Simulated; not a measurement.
# O6Cl2Co2Sr4, a composed functional: a self-consistent calculation at fixed positions

Program: an electronic-structure code (development build), plane waves with its own PAW datasets. The cell is a slab in vacuum. It was generated, and needn't be a real material.

## Input

Lengths are in Å, energies in eV and positions fractional. Keys for the starting density, mixing and convergence are left out.

```yaml
crystal:
  lattice:
    - [4.053144, 0.0, 0.0]
    - [0.240896, -14.821732, 0.0]
    - [0.0, 0.0, 13.378187]
  atoms:
    - { symbol: O, position: [0.222824, 0.225583, 0.218942] }
    - { symbol: O, position: [0.719969, 0.226065, 0.086277] }
    - { symbol: O, position: [0.742885, 0.767543, 0.083746] }
    - { symbol: O, position: [0.197757, 0.756487, 0.209557] }
    - { symbol: Cl, position: [0.249603, 0.414479, 0.06904] }
    - { symbol: Cl, position: [0.76364, 0.572366, 0.221878] }
    - { symbol: Co, position: [0.229956, 0.224375, 0.075879] }
    - { symbol: Co, position: [0.717065, 0.785436, 0.213721] }
    - { symbol: Sr, position: [0.779531, 0.085235, 0.22051] }
    - { symbol: Sr, position: [0.288854, 0.904405, 0.082269] }
    - { symbol: O, position: [0.234852, 0.073223, 0.083045] }
    - { symbol: O, position: [0.682263, 0.925862, 0.218331] }
    - { symbol: Sr, position: [0.714348, 0.345726, 0.216954] }
    - { symbol: Sr, position: [0.253061, 0.655731, 0.061206] }
kpoints:
  mp_grid: { grid: [5, 2, 1], shift: [0.0, 0.0, 0.0] }
magnetization:
  spin_polarized: false
scf:
  occupations: { method: fermi_dirac }
  lower_state_search: "off"
hamiltonian:
  pseudopotentials: { kind: paw }
  xc: { exchange: r2scan, correlation: pbe }
basis:
  ecutwfc: 500
```

## Result

- Free energy: -30065.8662 eV per cell, -2147.5619 eV per atom (its zero depends on the PAW datasets)
- Energy extrapolated to zero smearing: -30065.8404 eV per cell
- Valence electrons: 124
- k-points at the start of the run: 6
- Spin: not polarised

Electrons near each atom are the smooth valence density's integral over a sphere (radii in Å: O 0.95, Cl 1.28, Co 1.39, Sr 1.40). The spheres may overlap, only waves up to 11 Å⁻¹ are summed, and the values aren't ionic charges.

| Atom | Electrons |
|---|---|
| O 1 | 5.60 |
| O 2 | 5.62 |
| O 3 | 5.70 |
| O 4 | 5.59 |
| Cl 5 | 6.23 |
| Cl 6 | 6.21 |
| Co 7 | 16.37 |
| Co 8 | 16.77 |
| Sr 9 | 7.99 |
| Sr 10 | 8.02 |
| O 11 | 5.52 |
| O 12 | 5.58 |
| Sr 13 | 8.00 |
| Sr 14 | 7.98 |

Long-wave Fourier components of the smooth valence density, as its integral over the cell times exp(-iG·r), in electrons:

| h k l | d, Å | Re | Im |
|---|---|---|---|
| 0 1 0 | 14.822 | 13.1 | -0.08 |
| 0 0 1 | 13.378 | 66.1 | -87.1 |
| 0 1 1 | 9.931 | 11.1 | -16.8 |
| 0 1 -1 | 9.931 | 1.79 | 4.48 |
| 0 2 0 | 7.411 | -37.3 | 1.12 |
| 0 0 2 | 6.689 | -19.4 | -68.7 |
| 0 2 1 | 6.483 | -17.9 | 23.3 |
| 0 2 -1 | 6.483 | -25.2 | -28.5 |
| 0 1 2 | 6.097 | -8.01 | -22.9 |
| 0 1 -2 | 6.097 | -0.72 | -4.60 |
| 0 2 2 | 4.965 | 3.95 | 15.6 |
| 0 2 -2 | 4.965 | 4.37 | -31.6 |
| 0 3 0 | 4.941 | -10.7 | 0.22 |
| 0 3 1 | 4.635 | -9.22 | 14.2 |

This state isn't known to be the ground state.
